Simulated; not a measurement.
# ScGaNi2, HSE06: a self-consistent calculation at fixed positions

Program: an electronic-structure code (development build), plane waves with its own PAW datasets. The cell is strained, with displaced atoms. It was generated, and needn't be a real material.

## Input

Lengths are in Å, energies in eV and positions fractional. Keys for the starting density, mixing and convergence are left out.

```yaml
crystal:
  lattice:
    - [0.031485, 3.040232, 3.087936]
    - [2.996083, 0.03753, 3.081891]
    - [3.014682, 3.052785, 0.018931]
  atoms:
    - { symbol: Sc, position: [0.501727, 0.538152, 0.518981] }
    - { symbol: Ga, position: [0.092852, 0.953423, 0.974687] }
    - { symbol: Ni, position: [0.260213, 0.355042, 0.21184] }
    - { symbol: Ni, position: [0.731486, 0.704264, 0.799636] }
kpoints:
  mp_grid: { grid: [3, 3, 3], shift: [0, 0, 0] }
magnetization:
  spin_polarized: false
scf:
  occupations: { method: fermi_dirac }
hamiltonian:
  pseudopotentials: { kind: paw }
  xc: hse06
basis:
  ecutwfc: 420
```

## Result

The hybrid ran on the mesh above. Its free energy and density were then corrected to a 5×5×5 mesh, by adding the change that a PBE run showed between the two meshes.

- Free energy: -17595.9123 eV per cell, -4398.9781 eV per atom (its zero depends on the PAW datasets)
- Valence electrons: 60
- k-points at the start of the run: 14
- Spin: not polarised

Electrons near each atom are the smooth valence density's integral over a sphere (radii in Å: Sc 1.40, Ga 1.40, Ni 1.38). The spheres may overlap, only waves up to 11 Å⁻¹ are summed, and the values aren't ionic charges.

| Atom | Electrons |
|---|---|
| Sc 1 | 9.83 |
| Ga 2 | 12.55 |
| Ni 3 | 18.03 |
| Ni 4 | 17.94 |

Long-wave Fourier components of the smooth valence density, as the integral over the cell of the density times exp(-iG·r), in electrons:

| h k l | d, Å | Re | Im |
|---|---|---|---|
| 1 1 1 | 3.533 | 11.4 | -0.34 |
| 0 0 1 | 3.504 | 10.7 | 2.13 |
| 1 0 0 | 3.484 | -1.55 | -5.41 |
| 0 1 0 | 3.475 | -10.7 | 7.02 |
| 1 1 0 | 3.075 | -8.02 | -0.51 |
| 1 0 1 | 3.027 | -12.4 | -4.38 |
| 0 1 1 | 2.989 | -12.2 | 7.74 |
| 2 1 1 | 2.166 | 30.2 | -9.98 |
| 0 1 -1 | 2.149 | 27.7 | -2.01 |
| 1 2 1 | 2.148 | 25.7 | -7.37 |
| 1 1 2 | 2.145 | 32.8 | -6.95 |
| 1 0 -1 | 2.139 | 30.4 | -3.16 |
| 1 -1 0 | 2.110 | 28.7 | -0.19 |
| 2 2 1 | 1.856 | -11.0 | 4.62 |

This state isn't known to be the ground state. Spin polarisation was switched off, and a magnetic state may lie much lower.
